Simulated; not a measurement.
# Pb4Cl8, r2SCAN: a self-consistent calculation at fixed positions

Program: an electronic-structure code (development build), plane waves with its own PAW datasets. The cell is disordered. It was generated, and needn't be a real material.

## Input

Lengths are in Å, energies in eV and positions fractional. Keys for the starting density, mixing and convergence are left out.

```yaml
crystal:
  lattice:
    - [8.402818, 0.278171, -0.148286]
    - [0.224835, 6.566107, 0.05681]
    - [-0.94225, 0.865564, 6.433239]
  atoms:
    - { symbol: Pb, position: [0.052775, 0.868169, 0.053585] }
    - { symbol: Pb, position: [0.379715, 0.916027, 0.731709] }
    - { symbol: Pb, position: [0.404273, 0.10662, 0.212733] }
    - { symbol: Pb, position: [0.559346, 0.401591, 0.809812] }
    - { symbol: Cl, position: [0.899414, 0.43711, 0.094678] }
    - { symbol: Cl, position: [0.405542, 0.620516, 0.165687] }
    - { symbol: Cl, position: [0.038669, 0.765274, 0.543388] }
    - { symbol: Cl, position: [0.238018, 0.417172, 0.470257] }
    - { symbol: Cl, position: [0.787867, 0.067007, 0.285632] }
    - { symbol: Cl, position: [0.723611, 0.547532, 0.411758] }
    - { symbol: Cl, position: [0.173552, 0.446099, 0.883017] }
    - { symbol: Cl, position: [0.996862, 0.184203, 0.62894] }
kpoints:
  mp_grid: { grid: [2, 3, 3], shift: [0.5, 0.0, 0.0] }
magnetization:
  spin_polarized: false
scf:
  occupations: { method: fermi_dirac }
  lower_state_search: "off"
hamiltonian:
  pseudopotentials: { kind: paw }
  xc: r2scan
basis:
  ecutwfc: 500
```

## Result

- Free energy: -56354.5979 eV per cell, -4696.2165 eV per atom (its zero depends on the PAW datasets)
- Energy extrapolated to zero smearing: -56354.4536 eV per cell
- Valence electrons: 112
- k-points at the start of the run: 9
- Spin: not polarised

Electrons near each atom are the smooth valence density's integral over a sphere (radii in Å: Pb 1.40, Cl 1.28). The spheres may overlap, only waves up to 11 Å⁻¹ are summed, and the values aren't ionic charges.

| Atom | Electrons |
|---|---|
| Pb 1 | 11.65 |
| Pb 2 | 11.77 |
| Pb 3 | 11.75 |
| Pb 4 | 11.71 |
| Cl 5 | 6.07 |
| Cl 6 | 6.12 |
| Cl 7 | 6.07 |
| Cl 8 | 6.12 |
| Cl 9 | 6.08 |
| Cl 10 | 6.06 |
| Cl 11 | 6.11 |
| Cl 12 | 6.04 |

Long-wave Fourier components of the smooth valence density, as its integral over the cell times exp(-iG·r), in electrons:

| h k l | d, Å | Re | Im |
|---|---|---|---|
| 1 0 0 | 8.271 | -2.73 | -15.8 |
| 0 1 0 | 6.483 | -0.73 | -3.02 |
| 0 0 1 | 6.407 | 6.66 | -1.56 |
| 1 0 -1 | 5.534 | -7.88 | -0.29 |
| 1 1 0 | 5.342 | 8.37 | -0.16 |
| 0 1 1 | 4.937 | 0.68 | -4.39 |
| 1 -1 0 | 4.893 | -3.16 | -16.3 |
| 1 0 1 | 4.699 | 5.48 | -7.82 |
| 1 -1 -1 | 4.357 | -1.99 | -7.28 |
| 0 1 -1 | 4.253 | 0.23 | 7.13 |
| 2 0 0 | 4.136 | 14.3 | 9.31 |
| 1 1 1 | 4.131 | 14.5 | 10.1 |
| 1 1 -1 | 4.075 | -1.21 | -4.36 |
| 2 0 -1 | 3.775 | -1.11 | -8.85 |

This state isn't known to be the ground state.
